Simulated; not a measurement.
# La2Cu2Si2, r2SCAN: a self-consistent calculation at fixed positions

Program: an electronic-structure code (development build), plane waves with its own PAW datasets. The cell is strained, with displaced atoms. It was generated, and needn't be a real material.

## Input

Lengths are in Å, energies in eV and positions fractional. Keys for the starting density, mixing and convergence are left out.

```yaml
crystal:
  lattice:
    - [4.134214, 0.055816, -0.040197]
    - [-2.018769, 3.58574, -0.030695]
    - [-0.07685, -0.112131, 8.122365]
  atoms:
    - { symbol: La, position: [0.985998, 0.985246, 0.985995] }
    - { symbol: La, position: [0.971258, 0.979214, 0.521042] }
    - { symbol: Cu, position: [0.331014, 0.634845, 0.239524] }
    - { symbol: Cu, position: [0.694241, 0.393313, 0.744767] }
    - { symbol: Si, position: [0.394977, 0.61733, 0.766097] }
    - { symbol: Si, position: [0.706604, 0.338018, 0.26629] }
kpoints:
  mp_grid: { grid: [5, 5, 3], shift: [0.5, 0.0, 0.0] }
magnetization:
  spin_polarized: false
scf:
  occupations: { method: gaussian, width: 0.0595 }
  lower_state_search: "off"
hamiltonian:
  pseudopotentials: { kind: paw }
  xc: r2scan
basis:
  ecutwfc: 500
```

## Result

- Free energy: -27071.6214 eV per cell, -4511.9369 eV per atom (its zero depends on the PAW datasets)
- Energy extrapolated to zero smearing: -27071.6200 eV per cell
- Valence electrons: 68
- k-points at the start of the run: 38
- Spin: not polarised

Electrons near each atom are the smooth valence density's integral over a sphere (radii in Å: La 1.40, Cu 1.40, Si 1.40). The spheres may overlap, only waves up to 11 Å⁻¹ are summed, and the values aren't ionic charges.

| Atom | Electrons |
|---|---|
| La 1 | 8.29 |
| La 2 | 8.26 |
| Cu 3 | 18.75 |
| Cu 4 | 19.14 |
| Si 5 | 4.30 |
| Si 6 | 3.47 |

Long-wave Fourier components of the smooth valence density, as the integral over the cell of the density times exp(-iG·r), in electrons:

| h k l | d, Å | Re | Im |
|---|---|---|---|
| 0 0 1 | 8.119 | 0.65 | 2.06 |
| 0 0 2 | 4.059 | -24.8 | -2.85 |
| 1 0 0 | 3.629 | -4.46 | 3.12 |
| 0 1 0 | 3.612 | -14.5 | 2.90 |
| 1 -1 0 | 3.547 | -0.54 | 0.63 |
| 1 0 -1 | 3.351 | 25.1 | -4.43 |
| 0 1 -1 | 3.334 | -18.7 | 2.36 |
| 1 0 1 | 3.276 | -25.7 | 0.32 |
| 0 1 1 | 3.267 | 18.1 | -0.03 |
| 1 -1 -1 | 3.253 | -26.1 | -1.07 |
| 1 -1 1 | 3.247 | 26.1 | 3.97 |
| 1 0 -2 | 2.747 | 19.6 | -1.13 |
| 0 1 -2 | 2.736 | 26.6 | -2.34 |
| 0 0 3 | 2.706 | -1.23 | 1.89 |

This state isn't known to be the ground state.
